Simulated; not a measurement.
# Ni2Cl4, PBE: a self-consistent calculation at fixed positions

Program: an electronic-structure code (development build), plane waves with its own PAW datasets. The cell is a known structure type with other elements put in, at an estimated volume. It was generated, and needn't be a real material.

## Input

Lengths are in Å, energies in eV and positions fractional. Keys for the starting density, mixing and convergence are left out.

```yaml
crystal:
  lattice:
    - [5.58016885, 0.0, 0.0]
    - [0.0, 5.58016885, 0.0]
    - [0.0, 0.0, 3.66813335]
  atoms:
    - { symbol: Ni, position: [0.0, 0.0, 0.0], spin: 2.0 }
    - { symbol: Ni, position: [0.5, 0.5, 0.5], spin: -2.0 }
    - { symbol: Cl, position: [0.304, 0.304, 0.0] }
    - { symbol: Cl, position: [0.696, 0.696, 0.0] }
    - { symbol: Cl, position: [0.804, 0.196, 0.5] }
    - { symbol: Cl, position: [0.196, 0.804, 0.5] }
kpoints:
  mp_grid: { grid: [3, 3, 5], shift: [0.5, 0.5, 0.5] }
magnetization:
  spin_polarized: true
scf:
  occupations: { method: fermi_dirac }
hamiltonian:
  pseudopotentials: { kind: paw }
  xc: pbe
basis:
  ecutwfc: 420
```

## Result

- Free energy: -16000.8099 eV per cell, -2666.8017 eV per atom (its zero depends on the PAW datasets)
- Energy extrapolated to zero smearing: -16000.8043 eV per cell
- Valence electrons: 64
- k-points at the start of the run: 12
- Spin: collinear
- Total spin moment of the cell: about 0.0 μB

Electrons near each atom are the smooth valence density's integral over a sphere (radii in Å: Ni 1.38, Cl 1.28). The spheres may overlap, only waves up to 11 Å⁻¹ are summed, and the values aren't ionic charges. The spin moments are the program's own, from other spheres that don't overlap.

| Atom | Electrons | Spin moment, μB |
|---|---|---|
| Ni 1 | 17.37 | 1.35 |
| Ni 2 | 17.37 | -1.35 |
| Cl 3 | 6.25 | -0.06 |
| Cl 4 | 6.25 | -0.06 |
| Cl 5 | 6.25 | 0.06 |
| Cl 6 | 6.25 | 0.06 |

Long-wave Fourier components of the smooth valence density, as its integral over the cell times exp(-iG·r), in electrons:

| h k l | d, Å | Re | Im |
|---|---|---|---|
| 1 1 0 | 3.946 | 31.8 | 0.00 |
| 1 -1 0 | 3.946 | 31.8 | 0.00 |
| 0 1 1 | 3.065 | 22.4 | 0.00 |
| 0 1 -1 | 3.065 | 22.4 | 0.00 |
| 1 0 1 | 3.065 | 22.4 | 0.00 |
| 1 0 -1 | 3.065 | 22.4 | 0.00 |
| 0 2 0 | 2.790 | 16.4 | 0.00 |
| 2 0 0 | 2.790 | 16.4 | 0.00 |
| 1 1 1 | 2.687 | -10.4 | 0.00 |
| 1 1 -1 | 2.687 | -10.4 | 0.00 |
| 1 -1 1 | 2.687 | 10.4 | 0.00 |
| 1 -1 -1 | 2.687 | 10.4 | 0.00 |
| 1 2 0 | 2.495 | 6.06 | 0.00 |
| 1 -2 0 | 2.495 | -6.06 | 0.00 |

This state isn't known to be the ground state.
